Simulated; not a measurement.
# Sc2Si2O7, PBE: a self-consistent calculation at fixed positions

Program: an electronic-structure code (development build), plane waves with its own PAW datasets. The cell is a known structure type with other elements put in, then strained and with its atoms displaced. It was generated, and needn't be a real material.

## Input

Lengths are in Å, energies in eV and positions fractional. Keys for the starting density, mixing and convergence are left out.

```yaml
crystal:
  lattice:
    - [3.369305, 4.458487, 0.038664]
    - [3.397573, -4.480152, 0.006682]
    - [0.951687, -0.019715, -4.551162]
  atoms:
    - { symbol: Sc, position: [0.30764, 0.706947, 0.98426] }
    - { symbol: Sc, position: [0.689633, 0.337507, 0.99293] }
    - { symbol: Si, position: [0.231697, 0.231195, 0.581023] }
    - { symbol: Si, position: [0.792441, 0.783088, 0.399934] }
    - { symbol: O, position: [0.997929, 0.980195, 0.504047] }
    - { symbol: O, position: [0.369811, 0.402041, 0.273319] }
    - { symbol: O, position: [0.629936, 0.612536, 0.714041] }
    - { symbol: O, position: [0.368824, 0.062809, 0.779612] }
    - { symbol: O, position: [0.906259, 0.623935, 0.243158] }
    - { symbol: O, position: [0.611844, 0.908944, 0.204433] }
    - { symbol: O, position: [0.081784, 0.405401, 0.804488] }
kpoints:
  mp_grid: { grid: [4, 4, 4], shift: [0.5, 0.5, 0.5] }
magnetization:
  spin_polarized: false
scf:
  occupations: { method: fermi_dirac, width: 0.0201 }
  lower_state_search: "off"
hamiltonian:
  pseudopotentials: { kind: paw }
  xc: pbe
basis:
  ecutwfc: 420
```

## Result

- Free energy: -9530.4344 eV per cell, -866.4031 eV per atom (its zero depends on the PAW datasets)
- Energy extrapolated to zero smearing: -9530.4344 eV per cell
- Valence electrons: 72
- k-points at the start of the run: 32
- Spin: not polarised

Electrons near each atom are the smooth valence density's integral over a sphere (radii in Å: Sc 1.40, Si 1.40, O 0.95). The spheres may overlap, only waves up to 11 Å⁻¹ are summed, and the values aren't ionic charges.

| Atom | Electrons |
|---|---|
| Sc 1 | 9.67 |
| Sc 2 | 9.57 |
| Si 3 | 6.21 |
| Si 4 | 8.38 |
| O 5 | 5.98 |
| O 6 | 5.86 |
| O 7 | 5.85 |
| O 8 | 5.84 |
| O 9 | 5.97 |
| O 10 | 5.79 |
| O 11 | 5.73 |

Long-wave Fourier components of the smooth valence density, as its integral over the cell times exp(-iG·r), in electrons:

| h k l | d, Å | Re | Im |
|---|---|---|---|
| 0 1 0 | 5.339 | -8.09 | 3.81 |
| 1 0 0 | 5.314 | -5.95 | -0.13 |
| 0 0 1 | 4.557 | 9.97 | 0.75 |
| 1 -1 0 | 4.469 | 1.82 | -2.26 |
| 0 1 1 | 3.786 | -3.37 | -0.32 |
| 1 0 1 | 3.758 | -2.95 | -0.83 |
| 1 1 0 | 3.316 | -2.07 | -1.70 |
| 1 0 -1 | 3.222 | -14.6 | -0.66 |
| 0 1 -1 | 3.216 | -13.5 | -0.70 |
| 1 -1 -1 | 3.203 | -20.2 | 2.93 |
| 1 -1 1 | 3.179 | -17.3 | -1.12 |
| 1 1 1 | 2.977 | 18.1 | -1.16 |
| 1 -2 0 | 2.723 | 5.58 | 0.58 |
| 2 -1 0 | 2.713 | 8.37 | 1.16 |

This state isn't known to be the ground state.
